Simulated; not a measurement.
# W6Al12, r2SCAN: a self-consistent calculation at fixed positions

Program: an electronic-structure code (development build), plane waves with its own PAW datasets. The cell is disordered. It was generated, and needn't be a real material.

## Input

Lengths are in Å, energies in eV and positions fractional. Keys for the starting density, mixing and convergence are left out.

```yaml
crystal:
  lattice:
    - [6.578131, 0.933716, 0.084899]
    - [-0.0529, 6.15111, -1.49424]
    - [-0.514274, 0.812265, 6.257805]
  atoms:
    - { symbol: W, position: [0.246775, 0.158503, 0.47449] }
    - { symbol: W, position: [0.813561, 0.502905, 0.044623] }
    - { symbol: W, position: [0.727029, 0.791584, 0.73999] }
    - { symbol: W, position: [0.90784, 0.076856, 0.102787] }
    - { symbol: W, position: [0.416972, 0.480412, 0.913436] }
    - { symbol: W, position: [0.099934, 0.570014, 0.632459] }
    - { symbol: Al, position: [0.506139, 0.237894, 0.202898] }
    - { symbol: Al, position: [0.167917, 0.344935, 0.141407] }
    - { symbol: Al, position: [0.996132, 0.87238, 0.415906] }
    - { symbol: Al, position: [0.703975, 0.202762, 0.783594] }
    - { symbol: Al, position: [0.467427, 0.476058, 0.502856] }
    - { symbol: Al, position: [0.04385, 0.242684, 0.805167] }
    - { symbol: Al, position: [0.287321, 0.990684, 0.09917] }
    - { symbol: Al, position: [0.290633, 0.889731, 0.744024] }
    - { symbol: Al, position: [0.671763, 0.038112, 0.44881] }
    - { symbol: Al, position: [0.617231, 0.863465, 0.120788] }
    - { symbol: Al, position: [0.118726, 0.701432, 0.096505] }
    - { symbol: Al, position: [0.810772, 0.362883, 0.405887] }
kpoints:
  mp_grid: { grid: [3, 3, 3], shift: [0.0, 0.0, 0.5] }
magnetization:
  spin_polarized: false
scf:
  occupations: { method: fermi_dirac }
  lower_state_search: "off"
hamiltonian:
  pseudopotentials: { kind: paw }
  xc: r2scan
basis:
  ecutwfc: 500
```

## Result

- Free energy: -68851.7060 eV per cell, -3825.0948 eV per atom (its zero depends on the PAW datasets)
- Energy extrapolated to zero smearing: -68851.5368 eV per cell
- Valence electrons: 120
- k-points at the start of the run: 14
- Spin: not polarised

Electrons near each atom are the smooth valence density's integral over a sphere (radii in Å: W 1.40, Al 1.40). The spheres may overlap, only waves up to 11 Å⁻¹ are summed, and the values aren't ionic charges.

| Atom | Electrons |
|---|---|
| W 1 | 12.79 |
| W 2 | 12.86 |
| W 3 | 12.47 |
| W 4 | 13.00 |
| W 5 | 12.68 |
| W 6 | 12.69 |
| Al 7 | 3.24 |
| Al 8 | 3.30 |
| Al 9 | 2.82 |
| Al 10 | 2.95 |
| Al 11 | 2.56 |
| Al 12 | 3.01 |
| Al 13 | 3.26 |
| Al 14 | 2.54 |
| Al 15 | 3.09 |
| Al 16 | 2.94 |
| Al 17 | 2.91 |
| Al 18 | 2.70 |

Long-wave Fourier components of the smooth valence density, as its integral over the cell times exp(-iG·r), in electrons:

| h k l | d, Å | Re | Im |
|---|---|---|---|
| 1 0 0 | 6.588 | 11.9 | 3.50 |
| 0 0 1 | 6.290 | 11.1 | 10.2 |
| 0 1 0 | 6.247 | -10.2 | -4.12 |
| 1 1 0 | 4.834 | -8.06 | 3.59 |
| 0 1 -1 | 4.679 | 6.36 | 13.8 |
| 1 0 -1 | 4.635 | -3.32 | 24.6 |
| 1 0 1 | 4.468 | -0.75 | 13.5 |
| 1 -1 0 | 4.282 | 15.3 | 3.34 |
| 0 1 1 | 4.221 | -24.9 | -11.6 |
| 1 1 -1 | 4.046 | 29.1 | 5.37 |
| 1 1 1 | 3.650 | 7.93 | -13.8 |
| 1 -1 1 | 3.619 | -1.66 | 7.14 |
| 1 -1 -1 | 3.466 | 9.75 | 2.42 |
| 2 0 0 | 3.294 | -12.3 | 7.85 |

This state isn't known to be the ground state.
